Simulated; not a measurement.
# CoCl2P2H4, a composed functional: a self-consistent calculation at fixed positions

Program: an electronic-structure code (development build), plane waves with its own PAW datasets. The cell is a known structure type with other elements put in, at an estimated volume. It was generated, and needn't be a real material.

## Input

Lengths are in Å, energies in eV and positions fractional. Keys for the starting density, mixing and convergence are left out.

```yaml
crystal:
  lattice:
    - [3.822602, 4.507306, 0.0]
    - [3.822602, -4.507306, 0.0]
    - [0.500016, 0.0, -3.747432]
  atoms:
    - { symbol: Co, position: [0.0, 0.0, 0.0] }
    - { symbol: Cl, position: [0.2385, 0.2385, 0.4384] }
    - { symbol: Cl, position: [0.7615, 0.7615, 0.5616] }
    - { symbol: P, position: [0.2396, 0.7604, 0.0] }
    - { symbol: P, position: [0.7604, 0.2396, 0.0] }
    - { symbol: H, position: [0.399, 0.781, 0.861] }
    - { symbol: H, position: [0.219, 0.601, 0.139] }
    - { symbol: H, position: [0.601, 0.219, 0.139] }
    - { symbol: H, position: [0.781, 0.399, 0.861] }
kpoints:
  mp_grid: { grid: [3, 3, 5], shift: [0.0, 0.0, 0.5] }
magnetization:
  spin_polarized: false
scf:
  occupations: { method: cold, width: 0.0317 }
  lower_state_search: "off"
hamiltonian:
  pseudopotentials: { kind: paw }
  xc: { exchange: r2scan, correlation: pbe }
basis:
  ecutwfc: 500
```

## Result

- Free energy: -8866.8033 eV per cell, -985.2004 eV per atom (its zero depends on the PAW datasets)
- Energy extrapolated to zero smearing: -8866.8024 eV per cell
- Valence electrons: 45
- k-points at the start of the run: 16
- Spin: not polarised

Electrons near each atom are the smooth valence density's integral over a sphere (radii in Å: Co 1.39, Cl 1.28, P 1.39, H 0.66). The spheres may overlap, only waves up to 11 Å⁻¹ are summed, and the values aren't ionic charges.

| Atom | Electrons |
|---|---|
| Co 1 | 16.57 |
| Cl 2 | 6.16 |
| Cl 3 | 6.16 |
| P 4 | 5.68 |
| P 5 | 5.68 |
| H 6 | 1.14 |
| H 7 | 1.14 |
| H 8 | 1.14 |
| H 9 | 1.14 |

Long-wave Fourier components of the smooth valence density, as its integral over the cell times exp(-iG·r), in electrons:

| h k l | d, Å | Re | Im |
|---|---|---|---|
| 0 1 0 | 5.801 | 15.7 | 0.00 |
| 1 0 0 | 5.801 | 15.7 | 0.00 |
| 1 -1 0 | 4.507 | 16.2 | 0.00 |
| 1 1 0 | 3.789 | 11.4 | 0.00 |
| 0 0 1 | 3.747 | 12.4 | 0.00 |
| 0 1 1 | 3.304 | 8.84 | 0.00 |
| 1 0 1 | 3.304 | 8.84 | 0.00 |
| 0 1 -1 | 3.012 | 14.9 | 0.00 |
| 1 0 -1 | 3.012 | 14.9 | 0.00 |
| 0 2 0 | 2.900 | 1.52 | 0.00 |
| 2 0 0 | 2.900 | 1.52 | 0.00 |
| 1 -1 1 | 2.882 | 1.58 | 0.00 |
| 1 -1 -1 | 2.882 | 1.58 | 0.00 |
| 1 1 1 | 2.860 | 23.8 | 0.00 |

This state isn't known to be the ground state.
